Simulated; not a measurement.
# Pb2Nb6, a composed functional: a self-consistent calculation at fixed positions

Program: an electronic-structure code (development build), plane waves with its own PAW datasets. The cell is strained, with displaced atoms. It was generated, and needn't be a real material.

## Input

Lengths are in Å, energies in eV and positions fractional. Keys for the starting density, mixing and convergence are left out.

```yaml
crystal:
  lattice:
    - [5.497621, -0.095747, -0.121623]
    - [-0.095747, 5.499489, -0.050227]
    - [-0.121623, -0.050227, 5.193341]
  atoms:
    - { symbol: Pb, position: [0.002736, 0.004166, 0.007462] }
    - { symbol: Pb, position: [0.480514, 0.493488, 0.506403] }
    - { symbol: Nb, position: [0.256284, 0.999402, 0.50537] }
    - { symbol: Nb, position: [0.518203, 0.761276, 0.026059] }
    - { symbol: Nb, position: [0.755398, 0.999289, 0.508957] }
    - { symbol: Nb, position: [0.483529, 0.251148, 0.013538] }
    - { symbol: Nb, position: [0.001087, 0.511866, 0.759298] }
    - { symbol: Nb, position: [0.016864, 0.51199, 0.261046] }
kpoints:
  mp_grid: { grid: [4, 4, 4], shift: [0.0, 0.5, 0.5] }
magnetization:
  spin_polarized: false
scf:
  occupations: { method: fermi_dirac, width: 0.0109 }
  lower_state_search: "off"
hamiltonian:
  pseudopotentials: { kind: paw }
  xc: { exchange: r2scan, correlation: pbesol }
basis:
  ecutwfc: 500
```

## Result

- Free energy: -51293.8855 eV per cell, -6411.7357 eV per atom (its zero depends on the PAW datasets)
- Energy extrapolated to zero smearing: -51293.8838 eV per cell
- Valence electrons: 106
- k-points at the start of the run: 32
- Spin: not polarised

Electrons near each atom are the smooth valence density's integral over a sphere (radii in Å: Pb 1.40, Nb 1.40). The spheres may overlap, only waves up to 11 Å⁻¹ are summed, and the values aren't ionic charges.

| Atom | Electrons |
|---|---|
| Pb 1 | 12.39 |
| Pb 2 | 12.39 |
| Nb 3 | 11.35 |
| Nb 4 | 11.32 |
| Nb 5 | 11.31 |
| Nb 6 | 11.33 |
| Nb 7 | 11.40 |
| Nb 8 | 11.44 |

Long-wave Fourier components of the smooth valence density, as its integral over the cell times exp(-iG·r), in electrons:

| h k l | d, Å | Re | Im |
|---|---|---|---|
| 0 1 0 | 5.496 | 0.75 | 0.89 |
| 1 0 0 | 5.491 | 0.08 | -2.66 |
| 0 0 1 | 5.189 | -0.27 | -1.71 |
| 1 -1 0 | 3.955 | 2.81 | 0.58 |
| 1 0 -1 | 3.861 | 2.55 | -0.23 |
| 1 1 0 | 3.817 | -0.97 | 3.48 |
| 0 1 -1 | 3.811 | 1.43 | 0.09 |
| 0 1 1 | 3.736 | 2.79 | -0.20 |
| 1 0 1 | 3.687 | 0.69 | 2.44 |
| 1 -1 -1 | 3.174 | 0.14 | -0.49 |
| 1 1 -1 | 3.144 | -1.75 | -1.65 |
| 1 -1 1 | 3.118 | 2.33 | -0.79 |
| 1 1 1 | 3.010 | -1.77 | -1.33 |
| 0 2 0 | 2.748 | 25.9 | -0.59 |

This state isn't known to be the ground state.
